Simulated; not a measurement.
# Se2NaSAg2Gd2, r2SCAN: a self-consistent calculation at fixed positions

Program: an electronic-structure code (development build), plane waves with its own PAW datasets. The cell is a stack of two films. It was generated, and needn't be a real material.

## Input

Lengths are in Å, energies in eV and positions fractional. Keys for the starting density, mixing and convergence are left out.

```yaml
crystal:
  lattice:
    - [6.057711, -0.010096, 0.018644]
    - [0.055901, -3.758369, 0.012861]
    - [0.025177, -0.027264, 8.269601]
  atoms:
    - { symbol: Se, position: [0.110237, 0.728886, 0.103896] }
    - { symbol: Se, position: [0.740009, 0.140459, 0.112438] }
    - { symbol: Na, position: [0.377848, 0.279849, 0.335471] }
    - { symbol: S, position: [0.882526, 0.725402, 0.320054] }
    - { symbol: Ag, position: [0.413379, 0.708201, 0.57377] }
    - { symbol: Ag, position: [0.931566, 0.665548, 0.847719] }
    - { symbol: Gd, position: [0.926442, 0.149252, 0.604002] }
    - { symbol: Gd, position: [0.419726, 0.163108, 0.84528] }
kpoints:
  mp_grid: { grid: [3, 5, 2], shift: [0.0, 0.5, 0.5] }
magnetization:
  spin_polarized: false
scf:
  occupations: { method: fermi_dirac }
  lower_state_search: standard
hamiltonian:
  pseudopotentials: { kind: paw }
  xc: r2scan
basis:
  ecutwfc: 500
```

## Result

- Free energy: -47235.9974 eV per cell, -5904.4997 eV per atom (its zero depends on the PAW datasets)
- Energy extrapolated to zero smearing: -47235.8357 eV per cell
- Valence electrons: 121
- k-points at the start of the run: 15
- Spin: not polarised

Electrons near each atom are the smooth valence density's integral over a sphere (radii in Å: Se 1.40, Na 1.40, S 1.32, Ag 1.40, Gd 1.40). The spheres may overlap, only waves up to 11 Å⁻¹ are summed, and the values aren't ionic charges.

| Atom | Electrons |
|---|---|
| Se 1 | 15.23 |
| Se 2 | 15.00 |
| Na 3 | 8.34 |
| S 4 | 5.37 |
| Ag 5 | 18.11 |
| Ag 6 | 18.26 |
| Gd 7 | 15.86 |
| Gd 8 | 15.81 |

Long-wave Fourier components of the smooth valence density, as its integral over the cell times exp(-iG·r), in electrons:

| h k l | d, Å | Re | Im |
|---|---|---|---|
| 0 0 1 | 8.269 | 7.35 | 15.1 |
| 1 0 0 | 6.057 | 9.15 | 0.57 |
| 1 0 1 | 4.900 | 14.4 | 6.78 |
| 1 0 -1 | 4.872 | 11.2 | 8.02 |
| 0 0 2 | 4.135 | 1.97 | -14.1 |
| 0 1 0 | 3.758 | 6.96 | 5.03 |
| 0 1 1 | 3.430 | -1.31 | 0.66 |
| 1 0 2 | 3.425 | 4.23 | -10.7 |
| 0 1 -1 | 3.413 | 6.30 | 1.65 |
| 1 0 -2 | 3.405 | -7.62 | 6.82 |
| 1 1 0 | 3.217 | 7.20 | 23.7 |
| 1 -1 0 | 3.170 | -13.9 | -7.99 |
| 2 0 0 | 3.028 | 17.9 | 35.4 |
| 1 1 1 | 3.007 | -0.27 | 18.1 |

This state isn't known to be the ground state.
